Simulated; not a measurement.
# Cr4O6Pb2Au2Y2, PBE: a self-consistent calculation at fixed positions

Program: an electronic-structure code (development build), plane waves with its own PAW datasets. The cell is a stack of two films. It was generated, and needn't be a real material.

## Input

Lengths are in Å, energies in eV and positions fractional. Keys for the starting density, mixing and convergence are left out.

```yaml
crystal:
  lattice:
    - [4.810975, 0.090953, -0.033976]
    - [-2.322457, 4.389645, 0.025544]
    - [-0.083313, 0.022981, 12.01152]
  atoms:
    - { symbol: Cr, position: [0.181927, 0.536814, 0.062319] }
    - { symbol: Cr, position: [0.242236, 0.724164, 0.356397] }
    - { symbol: Cr, position: [0.56798, 0.373514, 0.168021] }
    - { symbol: Cr, position: [0.790975, 0.883317, 0.236562] }
    - { symbol: O, position: [0.244077, 0.055111, 0.270691] }
    - { symbol: O, position: [0.355752, 0.280217, 0.018135] }
    - { symbol: O, position: [0.864428, 0.187485, 0.121729] }
    - { symbol: O, position: [0.876468, 0.544479, 0.320373] }
    - { symbol: O, position: [0.381644, 0.619414, 0.194779] }
    - { symbol: O, position: [0.883007, 0.671978, 0.09282] }
    - { symbol: Pb, position: [0.897176, 0.888045, 0.454808] }
    - { symbol: Pb, position: [0.56953, 0.236451, 0.733666] }
    - { symbol: Au, position: [0.594523, 0.227845, 0.519518] }
    - { symbol: Au, position: [0.241401, 0.558522, 0.840313] }
    - { symbol: "Y", position: [0.247088, 0.570184, 0.614791] }
    - { symbol: "Y", position: [0.919019, 0.896919, 0.92614] }
kpoints:
  mp_grid: { grid: [4, 4, 2], shift: [0.0, 0.0, 0.5] }
magnetization:
  spin_polarized: false
scf:
  occupations: { method: fermi_dirac }
  lower_state_search: "off"
hamiltonian:
  pseudopotentials: { kind: paw }
  xc: pbe
basis:
  ecutwfc: 420
```

## Result

- Free energy: -74722.6061 eV per cell, -4670.1629 eV per atom (its zero depends on the PAW datasets)
- Energy extrapolated to zero smearing: -74722.3234 eV per cell
- Valence electrons: 180
- k-points at the start of the run: 16
- Spin: not polarised

Electrons near each atom are the smooth valence density's integral over a sphere (radii in Å: Cr 1.40, O 0.95, Pb 1.40, Au 1.40, Y 1.40). The spheres may overlap, only waves up to 11 Å⁻¹ are summed, and the values aren't ionic charges.

| Atom | Electrons |
|---|---|
| Cr 1 | 14.63 |
| Cr 2 | 14.55 |
| Cr 3 | 14.40 |
| Cr 4 | 14.10 |
| O 5 | 5.66 |
| O 6 | 5.64 |
| O 7 | 5.68 |
| O 8 | 5.79 |
| O 9 | 5.83 |
| O 10 | 5.79 |
| Pb 11 | 12.27 |
| Pb 12 | 12.19 |
| Au 13 | 17.96 |
| Au 14 | 17.97 |
| Y 15 | 8.93 |
| Y 16 | 8.82 |

Long-wave Fourier components of the smooth valence density, as its integral over the cell times exp(-iG·r), in electrons:

| h k l | d, Å | Re | Im |
|---|---|---|---|
| 0 0 1 | 12.011 | 4.62 | -27.1 |
| 0 0 2 | 6.005 | -4.15 | -5.84 |
| 0 1 0 | 4.433 | -21.9 | 5.70 |
| 1 0 0 | 4.295 | -4.17 | -7.81 |
| 0 1 1 | 4.164 | -3.62 | -5.01 |
| 1 -1 0 | 4.161 | -8.46 | -2.50 |
| 0 1 -1 | 4.153 | -36.6 | 9.02 |
| 1 0 -1 | 4.058 | -2.96 | -4.05 |
| 1 0 1 | 4.031 | 22.8 | -22.3 |
| 0 0 3 | 4.003 | -22.4 | -2.71 |
| 1 -1 -1 | 3.949 | 21.6 | 30.4 |
| 1 -1 1 | 3.915 | 6.25 | 3.58 |
| 0 1 2 | 3.574 | -23.2 | 4.40 |
| 0 1 -2 | 3.559 | 29.5 | -19.4 |

This state isn't known to be the ground state.
